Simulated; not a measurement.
# Cs2Tm2Cd2Te6, PBE: a self-consistent calculation at fixed positions

Program: an electronic-structure code (development build), plane waves with its own PAW datasets. The cell is strained, with displaced atoms. It was generated, and needn't be a real material.

## Input

Lengths are in Å, energies in eV and positions fractional. Keys for the starting density, mixing and convergence are left out.

```yaml
crystal:
  lattice:
    - [4.387795, 0.000593, -0.001047]
    - [2.192779, -8.28389, 0.000439]
    - [0.002748, 0.001338, -11.511522]
  atoms:
    - { symbol: Cs, position: [0.260045, 0.494651, 0.248129] }
    - { symbol: Cs, position: [0.753968, 0.495468, 0.746824] }
    - { symbol: Tm, position: [0.020658, 0.004495, 0.500161] }
    - { symbol: Tm, position: [0.993988, 0.00336, 0.995878] }
    - { symbol: Cd, position: [0.457539, 0.081027, 0.751321] }
    - { symbol: Cd, position: [0.537947, 0.922619, 0.253619] }
    - { symbol: Te, position: [0.388041, 0.244022, 0.545311] }
    - { symbol: Te, position: [0.630909, 0.753402, 0.048483] }
    - { symbol: Te, position: [0.640752, 0.754636, 0.454492] }
    - { symbol: Te, position: [0.378223, 0.245265, 0.958198] }
    - { symbol: Te, position: [0.059727, 0.87314, 0.753954] }
    - { symbol: Te, position: [0.935125, 0.123096, 0.250108] }
kpoints:
  mp_grid: { grid: [4, 2, 2], shift: [0.0, 0.5, 0.0] }
magnetization:
  spin_polarized: false
scf:
  occupations: { method: fermi_dirac }
  lower_state_search: "off"
hamiltonian:
  pseudopotentials: { kind: paw }
  xc: pbe
basis:
  ecutwfc: 420
```

## Result

- Free energy: -95564.5457 eV per cell, -7963.7121 eV per atom (its zero depends on the PAW datasets)
- Energy extrapolated to zero smearing: -95564.1229 eV per cell
- Valence electrons: 200
- k-points at the start of the run: 8
- Spin: not polarised

Electrons near each atom are the smooth valence density's integral over a sphere (radii in Å: Cs 1.40, Tm 1.40, Cd 1.40, Te 1.40). The spheres may overlap, only waves up to 11 Å⁻¹ are summed, and the values aren't ionic charges.

| Atom | Electrons |
|---|---|
| Cs 1 | 6.70 |
| Cs 2 | 6.71 |
| Tm 3 | 20.85 |
| Tm 4 | 20.86 |
| Cd 5 | 18.87 |
| Cd 6 | 18.89 |
| Te 7 | 14.22 |
| Te 8 | 14.19 |
| Te 9 | 14.20 |
| Te 10 | 14.21 |
| Te 11 | 14.24 |
| Te 12 | 14.26 |

Long-wave Fourier components of the smooth valence density, as its integral over the cell times exp(-iG·r), in electrons:

| h k l | d, Å | Re | Im |
|---|---|---|---|
| 0 0 1 | 11.511 | 0.03 | -0.05 |
| 0 1 0 | 8.284 | 83.6 | -1.64 |
| 0 1 -1 | 6.725 | -13.4 | -0.20 |
| 0 1 1 | 6.723 | 13.1 | 0.16 |
| 0 0 2 | 5.756 | 11.2 | 1.46 |
| 0 1 -2 | 4.727 | 4.01 | -3.69 |
| 0 1 2 | 4.726 | 2.55 | 1.61 |
| 1 0 0 | 4.242 | -6.03 | 0.24 |
| 1 1 0 | 4.241 | -7.38 | -0.11 |
| 0 2 0 | 4.142 | 16.1 | -2.00 |
| 1 0 1 | 3.981 | 17.3 | 2.50 |
| 1 1 1 | 3.980 | -15.3 | 3.54 |
| 1 0 -1 | 3.980 | -16.2 | 0.68 |
| 1 1 -1 | 3.979 | 16.8 | 1.68 |

This state isn't known to be the ground state.
